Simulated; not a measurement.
# Rb4Se6Ge2, LDA with spin-orbit coupling: a self-consistent calculation at fixed positions

Program: an electronic-structure code (development build), plane waves with its own PAW datasets. The cell is strained, with displaced atoms. It was generated, and needn't be a real material.

## Input

Lengths are in Å, energies in eV and positions fractional. Keys for the starting density, mixing and convergence are left out.

```yaml
crystal:
  lattice:
    - [-0.094845, 6.937926, 0.008287]
    - [6.775677, -3.561275, 0.040032]
    - [-1.360133, 3.476685, -7.953061]
  atoms:
    - { symbol: Rb, position: [0.818993, 0.438068, 0.818739] }
    - { symbol: Rb, position: [0.196677, 0.574261, 0.177209] }
    - { symbol: Se, position: [0.1208, 0.810673, 0.585963] }
    - { symbol: Se, position: [0.884882, 0.19569, 0.401173] }
    - { symbol: Ge, position: [0.106373, 0.067328, 0.824188] }
    - { symbol: Ge, position: [0.875469, 0.949599, 0.181107] }
    - { symbol: Se, position: [0.306347, 0.011433, 0.99274] }
    - { symbol: Se, position: [0.708272, 0.006155, 0.999241] }
    - { symbol: Rb, position: [0.598416, 0.792018, 0.619183] }
    - { symbol: Rb, position: [0.41719, 0.197556, 0.363628] }
    - { symbol: Se, position: [0.288574, 0.376148, 0.785882] }
    - { symbol: Se, position: [0.693033, 0.625333, 0.212359] }
kpoints:
  mp_grid: { grid: [3, 3, 3], shift: [0.5, 0.5, 0.5] }
magnetization:
  noncollinear: true
  spin_orbit: true
scf:
  occupations: { method: fermi_dirac, width: 0.0106 }
hamiltonian:
  pseudopotentials: { kind: paw_fr }
  xc: lda
basis:
  ecutwfc: 420
```

## Result

- Free energy: -53426.6784 eV per cell, -4452.2232 eV per atom (its zero depends on the PAW datasets)
- Energy extrapolated to zero smearing: -53426.6784 eV per cell
- Valence electrons: 160
- k-points at the start of the run: 14
- Spin: spinor wavefunctions, with every site's spin moment under 0.01 μB

Electrons near each atom are the smooth valence density's integral over a sphere (radii in Å: Rb 1.40, Se 1.40, Ge 1.40). The spheres may overlap, only waves up to 11 Å⁻¹ are summed, and the values aren't ionic charges.

| Atom | Electrons |
|---|---|
| Rb 1 | 7.46 |
| Rb 2 | 7.46 |
| Se 3 | 15.01 |
| Se 4 | 15.10 |
| Ge 5 | 13.20 |
| Ge 6 | 13.18 |
| Se 7 | 14.94 |
| Se 8 | 15.03 |
| Rb 9 | 7.46 |
| Rb 10 | 7.45 |
| Se 11 | 15.20 |
| Se 12 | 15.11 |

Long-wave Fourier components of the smooth valence density, as its integral over the cell times exp(-iG·r), in electrons:

| h k l | d, Å | Re | Im |
|---|---|---|---|
| 0 0 1 | 7.948 | 18.9 | -0.90 |
| 0 1 0 | 6.630 | 33.2 | -2.29 |
| 1 -1 1 | 5.947 | 18.4 | 2.24 |
| 1 0 0 | 5.835 | 15.9 | 0.84 |
| 1 -1 0 | 5.644 | 22.9 | 3.72 |
| 0 1 -1 | 5.576 | 8.27 | -2.11 |
| 1 0 1 | 5.531 | 25.4 | 2.79 |
| 0 1 1 | 4.714 | 24.6 | -3.43 |
| 1 -1 2 | 4.195 | -42.7 | -4.55 |
| 1 0 -1 | 4.162 | -43.2 | -1.59 |
| 0 0 2 | 3.974 | -8.23 | 2.06 |
| 1 -1 -1 | 3.888 | 1.06 | 1.02 |
| 1 0 2 | 3.845 | -0.62 | 1.27 |
| 1 -2 1 | 3.796 | 4.35 | 1.64 |

This state isn't known to be the ground state.
